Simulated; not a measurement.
# LaBi, r2SCAN: a self-consistent calculation at fixed positions

Program: an electronic-structure code (development build), plane waves with its own PAW datasets. The cell matches entry 9008657 of the Crystallography Open Database, at 1.044 times its volume per atom.

## Input

Lengths are in Å, energies in eV and positions fractional. Keys for the starting density, mixing and convergence are left out.

```yaml
crystal:
  lattice:
    - [0.0, 3.33024753, 3.33024753]
    - [3.33024753, 0.0, 3.33024753]
    - [3.33024753, 3.33024753, 0.0]
  atoms:
    - { symbol: La, position: [0.0, 0.0, 0.0] }
    - { symbol: Bi, position: [0.5, 0.5, 0.5] }
kpoints:
  mp_grid: { grid: [5, 5, 5], shift: [0.0, 0.0, 0.0] }
magnetization:
  spin_polarized: false
scf:
  occupations: { method: gaussian, width: 0.0127 }
  lower_state_search: "off"
hamiltonian:
  pseudopotentials: { kind: paw }
  xc: r2scan
basis:
  ecutwfc: 500
```

## Result

- Free energy: -18678.3384 eV per cell, -9339.1692 eV per atom (its zero depends on the PAW datasets)
- Energy extrapolated to zero smearing: -18678.3382 eV per cell
- Valence electrons: 26
- k-points at the start of the run: 10
- Spin: not polarised

Electrons near each atom are the smooth valence density's integral over a sphere (radii in Å: La 1.40, Bi 1.40). The spheres may overlap, only waves up to 11 Å⁻¹ are summed, and the values aren't ionic charges.

| Atom | Electrons |
|---|---|
| La 1 | 8.12 |
| Bi 2 | 13.07 |

Long-wave Fourier components of the smooth valence density, as its integral over the cell times exp(-iG·r), in electrons:

| h k l | d, Å | Re | Im |
|---|---|---|---|
| 0 0 1 | 3.845 | -4.44 | 0.00 |
| 0 1 0 | 3.845 | -4.44 | 0.00 |
| 1 0 0 | 3.845 | -4.44 | 0.00 |
| 1 1 1 | 3.845 | -4.44 | 0.00 |
| 0 1 1 | 3.330 | 13.5 | 0.00 |
| 1 0 1 | 3.330 | 13.5 | 0.00 |
| 1 1 0 | 3.330 | 13.5 | 0.00 |
| 1 2 1 | 2.355 | 8.09 | 0.00 |
| 2 1 1 | 2.355 | 8.09 | 0.00 |
| 0 1 -1 | 2.355 | 8.09 | 0.00 |
| 1 0 -1 | 2.355 | 8.09 | 0.00 |
| 1 1 2 | 2.355 | 8.09 | 0.00 |
| 1 -1 0 | 2.355 | 8.09 | 0.00 |
| 0 1 2 | 2.008 | -2.81 | 0.00 |

This state isn't known to be the ground state.
